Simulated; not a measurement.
# Ba4Ni2Y2O12S4Ag2Cd2, r2SCAN: a self-consistent calculation at fixed positions

Program: an electronic-structure code (development build), plane waves with its own PAW datasets. The cell is a stack of two films. It was generated, and needn't be a real material.

## Input

Lengths are in Å, energies in eV and positions fractional. Keys for the starting density, mixing and convergence are left out.

```yaml
crystal:
  lattice:
    - [5.842643, 0.048884, -0.020529]
    - [-0.048884, -5.867956, 0.017105]
    - [-0.049517, -0.041258, 14.217819]
  atoms:
    - { symbol: Ba, position: [0.290791, 0.384526, 0.217398] }
    - { symbol: Ba, position: [0.756314, 0.846217, 0.503244] }
    - { symbol: Ba, position: [0.76251, 0.888424, 0.218604] }
    - { symbol: Ba, position: [0.297587, 0.400336, 0.505465] }
    - { symbol: Ni, position: [0.809534, 0.390137, 0.063146] }
    - { symbol: Ni, position: [0.275275, 0.893261, 0.352684] }
    - { symbol: "Y", position: [0.282268, 0.88545, 0.070899] }
    - { symbol: "Y", position: [0.792229, 0.361199, 0.369097] }
    - { symbol: O, position: [0.819399, 0.335642, 0.228575] }
    - { symbol: O, position: [0.287097, 0.907115, 0.502904] }
    - { symbol: O, position: [0.05445, 0.6449, 0.072851] }
    - { symbol: O, position: [0.52234, 0.147026, 0.354184] }
    - { symbol: O, position: [0.329452, 0.861429, 0.20757] }
    - { symbol: O, position: [0.760455, 0.366975, 0.506192] }
    - { symbol: O, position: [0.518136, 0.129196, 0.08083] }
    - { symbol: O, position: [0.029228, 0.591918, 0.372721] }
    - { symbol: O, position: [0.054056, 0.127798, 0.066202] }
    - { symbol: O, position: [0.566097, 0.64119, 0.365006] }
    - { symbol: O, position: [0.55182, 0.624135, 0.059133] }
    - { symbol: O, position: [0.032339, 0.12406, 0.36882] }
    - { symbol: S, position: [0.29782, 0.86643, 0.74196] }
    - { symbol: S, position: [0.298073, 0.344161, 0.946941] }
    - { symbol: S, position: [0.763197, 0.318111, 0.736389] }
    - { symbol: S, position: [0.777477, 0.88103, 0.929453] }
    - { symbol: Ag, position: [0.045922, 0.649313, 0.835144] }
    - { symbol: Ag, position: [0.071687, 0.110561, 0.641672] }
    - { symbol: Cd, position: [0.548755, 0.135771, 0.848269] }
    - { symbol: Cd, position: [0.545858, 0.629497, 0.654475] }
kpoints:
  mp_grid: { grid: [3, 3, 2], shift: [0.0, 0.5, 0.0] }
magnetization:
  spin_polarized: false
scf:
  occupations: { method: gaussian, width: 0.0192 }
  lower_state_search: "off"
hamiltonian:
  pseudopotentials: { kind: paw }
  xc: r2scan
basis:
  ecutwfc: 500
```

## Result

- Free energy: -85458.9324 eV per cell, -3052.1047 eV per atom (its zero depends on the PAW datasets)
- Energy extrapolated to zero smearing: -85458.9301 eV per cell
- Valence electrons: 272
- k-points at the start of the run: 10
- Spin: not polarised

Electrons near each atom are the smooth valence density's integral over a sphere (radii in Å: Ba 1.40, Ni 1.38, Y 1.40, O 0.95, S 1.32, Ag 1.40, Cd 1.40). The spheres may overlap, only waves up to 11 Å⁻¹ are summed, and the values aren't ionic charges.

| Atom | Electrons |
|---|---|
| Ba 1 | 7.36 |
| Ba 2 | 7.42 |
| Ba 3 | 7.39 |
| Ba 4 | 7.40 |
| Ni 5 | 17.14 |
| Ni 6 | 17.39 |
| Y 7 | 10.02 |
| Y 8 | 10.27 |
| O 9 | 5.59 |
| O 10 | 5.50 |
| O 11 | 5.65 |
| O 12 | 5.66 |
| O 13 | 5.72 |
| O 14 | 5.65 |
| O 15 | 5.59 |
| O 16 | 5.69 |
| O 17 | 5.58 |
| O 18 | 5.64 |
| O 19 | 5.48 |
| O 20 | 5.67 |
| S 21 | 5.45 |
| S 22 | 4.99 |
| S 23 | 5.37 |
| S 24 | 5.15 |
| Ag 25 | 18.01 |
| Ag 26 | 18.03 |
| Cd 27 | 19.07 |
| Cd 28 | 18.80 |

Long-wave Fourier components of the smooth valence density, as its integral over the cell times exp(-iG·r), in electrons:

| h k l | d, Å | Re | Im |
|---|---|---|---|
| 0 0 1 | 14.217 | -2.82 | -12.1 |
| 0 0 2 | 7.109 | -1.30 | 3.74 |
| 0 1 0 | 5.867 | 5.24 | -1.19 |
| 1 0 0 | 5.842 | -4.50 | -1.92 |
| 0 1 1 | 5.435 | -8.79 | -9.44 |
| 1 0 -1 | 5.417 | 6.37 | 12.5 |
| 0 1 -1 | 5.413 | -4.06 | -5.01 |
| 1 0 1 | 5.390 | -0.39 | 7.53 |
| 0 0 3 | 4.739 | 18.8 | -29.4 |
| 0 1 2 | 4.538 | -12.2 | 2.69 |
| 1 0 -2 | 4.529 | -0.68 | 9.35 |
| 0 1 -2 | 4.512 | -4.20 | -17.8 |
| 1 0 2 | 4.498 | 10.0 | 5.10 |
| 1 -1 0 | 4.175 | -34.2 | -27.7 |

This state isn't known to be the ground state.
